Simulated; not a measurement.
# Sc11As11, r2SCAN: a self-consistent calculation at fixed positions

Program: an electronic-structure code (development build), plane waves with its own PAW datasets. The cell is a slab in vacuum. It was generated, and needn't be a real material.

## Input

Lengths are in Å, energies in eV and positions fractional. Keys for the starting density, mixing and convergence are left out.

```yaml
crystal:
  lattice:
    - [3.92715, 0.0, 0.0]
    - [2.034006, -6.615396, 0.0]
    - [0.0, 0.0, 27.60514]
  atoms:
    - { symbol: Sc, position: [0.191095, 0.306116, 0.052239] }
    - { symbol: Sc, position: [0.535449, 0.761261, 0.090968] }
    - { symbol: Sc, position: [0.782243, 0.219021, 0.167019] }
    - { symbol: Sc, position: [0.107406, 0.687542, 0.227169] }
    - { symbol: Sc, position: [0.312365, 0.145075, 0.290451] }
    - { symbol: Sc, position: [0.659722, 0.586082, 0.344583] }
    - { symbol: Sc, position: [0.907866, 0.062566, 0.422515] }
    - { symbol: Sc, position: [0.193041, 0.484871, 0.477966] }
    - { symbol: Sc, position: [0.519672, 0.924799, 0.539266] }
    - { symbol: Sc, position: [0.813364, 0.423298, 0.604266] }
    - { symbol: Sc, position: [0.012351, 0.886371, 0.667816] }
    - { symbol: As, position: [0.609214, 0.60265, 0.006704] }
    - { symbol: As, position: [0.825848, 0.049734, 0.087441] }
    - { symbol: As, position: [0.148669, 0.532762, 0.148705] }
    - { symbol: As, position: [0.435731, 0.955151, 0.206628] }
    - { symbol: As, position: [0.737718, 0.398644, 0.26762] }
    - { symbol: As, position: [0.987911, 0.856183, 0.327498] }
    - { symbol: As, position: [0.272007, 0.344707, 0.394982] }
    - { symbol: As, position: [0.5583, 0.781111, 0.446181] }
    - { symbol: As, position: [0.801237, 0.23684, 0.509194] }
    - { symbol: As, position: [0.138701, 0.681347, 0.577409] }
    - { symbol: As, position: [0.418427, 0.131285, 0.634068] }
kpoints:
  mp_grid: { grid: [5, 3, 1], shift: [0.5, 0.5, 0.0] }
magnetization:
  spin_polarized: false
scf:
  occupations: { method: fermi_dirac }
  lower_state_search: "off"
hamiltonian:
  pseudopotentials: { kind: paw }
  xc: r2scan
basis:
  ecutwfc: 500
```

## Result

- Free energy: -77082.1515 eV per cell, -3503.7342 eV per atom (its zero depends on the PAW datasets)
- Energy extrapolated to zero smearing: -77082.0372 eV per cell
- Valence electrons: 286
- k-points at the start of the run: 8
- Spin: not polarised

Electrons near each atom are the smooth valence density's integral over a sphere (radii in Å: Sc 1.40, As 1.40). The spheres may overlap, only waves up to 11 Å⁻¹ are summed, and the values aren't ionic charges.

| Atom | Electrons |
|---|---|
| Sc 1 | 9.25 |
| Sc 2 | 9.44 |
| Sc 3 | 9.44 |
| Sc 4 | 9.54 |
| Sc 5 | 9.47 |
| Sc 6 | 9.52 |
| Sc 7 | 9.41 |
| Sc 8 | 9.52 |
| Sc 9 | 9.37 |
| Sc 10 | 9.36 |
| Sc 11 | 9.32 |
| As 12 | 13.90 |
| As 13 | 14.35 |
| As 14 | 14.27 |
| As 15 | 14.26 |
| As 16 | 14.37 |
| As 17 | 14.20 |
| As 18 | 14.27 |
| As 19 | 14.18 |
| As 20 | 14.26 |
| As 21 | 14.28 |
| As 22 | 14.15 |

Long-wave Fourier components of the smooth valence density, as its integral over the cell times exp(-iG·r), in electrons:

| h k l | d, Å | Re | Im |
|---|---|---|---|
| 0 0 1 | 27.605 | -59.4 | -95.0 |
| 0 0 2 | 13.803 | 25.1 | -51.5 |
| 0 0 3 | 9.202 | 4.99 | 1.74 |
| 0 0 4 | 6.901 | -11.9 | -13.1 |
| 0 1 0 | 6.615 | -1.30 | 3.09 |
| 0 1 1 | 6.433 | -8.50 | 12.0 |
| 0 1 -1 | 6.433 | -7.91 | -2.79 |
| 0 1 2 | 5.966 | -14.5 | -10.5 |
| 0 1 -2 | 5.966 | -12.1 | 12.7 |
| 0 0 5 | 5.521 | 8.11 | -25.1 |
| 0 1 3 | 5.371 | -5.68 | -0.28 |
| 0 1 -3 | 5.371 | 1.68 | 9.71 |
| 0 1 4 | 4.776 | -9.81 | 10.0 |
| 0 1 -4 | 4.776 | -12.5 | -3.88 |

This state isn't known to be the ground state.
